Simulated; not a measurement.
# Ge6ZrRh6, r2SCAN: a self-consistent calculation at fixed positions

Program: an electronic-structure code (development build), plane waves with its own PAW datasets. The cell is a known structure type with other elements put in, then strained and with its atoms displaced. It was generated, and needn't be a real material.

## Input

Lengths are in Å, energies in eV and positions fractional. Keys for the starting density, mixing and convergence are left out.

```yaml
crystal:
  lattice:
    - [2.59499, 4.508461, 0.033646]
    - [-2.424435, 4.409991, 0.039331]
    - [-0.00877, 0.065002, 7.755874]
  atoms:
    - { symbol: Ge, position: [0.331759, 0.327423, 0.999372] }
    - { symbol: Ge, position: [0.681181, 0.656155, 0.003829] }
    - { symbol: Ge, position: [0.008069, 0.993211, 0.344094] }
    - { symbol: Ge, position: [0.99629, 0.000579, 0.657899] }
    - { symbol: Zr, position: [0.996196, 0.994886, 0.995748] }
    - { symbol: Rh, position: [0.497317, 0.498208, 0.248768] }
    - { symbol: Rh, position: [0.503982, 0.00688, 0.249247] }
    - { symbol: Rh, position: [0.001783, 0.503137, 0.249734] }
    - { symbol: Rh, position: [0.002392, 0.496957, 0.748904] }
    - { symbol: Rh, position: [0.496473, 0.99587, 0.752134] }
    - { symbol: Rh, position: [0.510429, 0.492725, 0.748975] }
    - { symbol: Ge, position: [0.325248, 0.340231, 0.499756] }
    - { symbol: Ge, position: [0.678363, 0.662106, 0.499056] }
kpoints:
  mp_grid: { grid: [4, 4, 3], shift: [0.5, 0.5, 0.0] }
magnetization:
  spin_polarized: false
scf:
  occupations: { method: fermi_dirac, width: 0.0575 }
  lower_state_search: "off"
hamiltonian:
  pseudopotentials: { kind: paw }
  xc: r2scan
basis:
  ecutwfc: 500
```

## Result

- Free energy: -68507.5952 eV per cell, -5269.8150 eV per atom (its zero depends on the PAW datasets)
- Energy extrapolated to zero smearing: -68507.5680 eV per cell
- Valence electrons: 198
- k-points at the start of the run: 24
- Spin: not polarised

Electrons near each atom are the smooth valence density's integral over a sphere (radii in Å: Ge 1.40, Zr 1.40, Rh 1.40). The spheres may overlap, only waves up to 11 Å⁻¹ are summed, and the values aren't ionic charges.

| Atom | Electrons |
|---|---|
| Ge 1 | 13.79 |
| Ge 2 | 13.77 |
| Ge 3 | 13.32 |
| Ge 4 | 13.37 |
| Zr 5 | 10.11 |
| Rh 6 | 17.02 |
| Rh 7 | 17.07 |
| Rh 8 | 17.06 |
| Rh 9 | 17.05 |
| Rh 10 | 17.04 |
| Rh 11 | 17.01 |
| Ge 12 | 13.65 |
| Ge 13 | 13.63 |

Long-wave Fourier components of the smooth valence density, as its integral over the cell times exp(-iG·r), in electrons:

| h k l | d, Å | Re | Im |
|---|---|---|---|
| 0 0 1 | 7.755 | -3.60 | 0.01 |
| 1 1 0 | 4.456 | -20.1 | 1.46 |
| 1 0 0 | 4.446 | -16.6 | 0.78 |
| 0 1 0 | 4.301 | -19.6 | -0.80 |
| 1 1 1 | 3.892 | -2.88 | 0.45 |
| 0 0 2 | 3.877 | -33.9 | -0.12 |
| 1 0 1 | 3.867 | -5.81 | 1.09 |
| 1 0 -1 | 3.847 | -4.30 | 0.20 |
| 1 1 -1 | 3.836 | -6.86 | -0.40 |
| 0 1 1 | 3.778 | -3.11 | -0.17 |
| 0 1 -1 | 3.745 | -4.65 | -1.12 |
| 1 1 2 | 2.950 | -0.93 | 0.00 |
| 1 0 2 | 2.931 | 3.14 | 0.83 |
| 1 0 -2 | 2.914 | 0.95 | -0.01 |

This state isn't known to be the ground state.
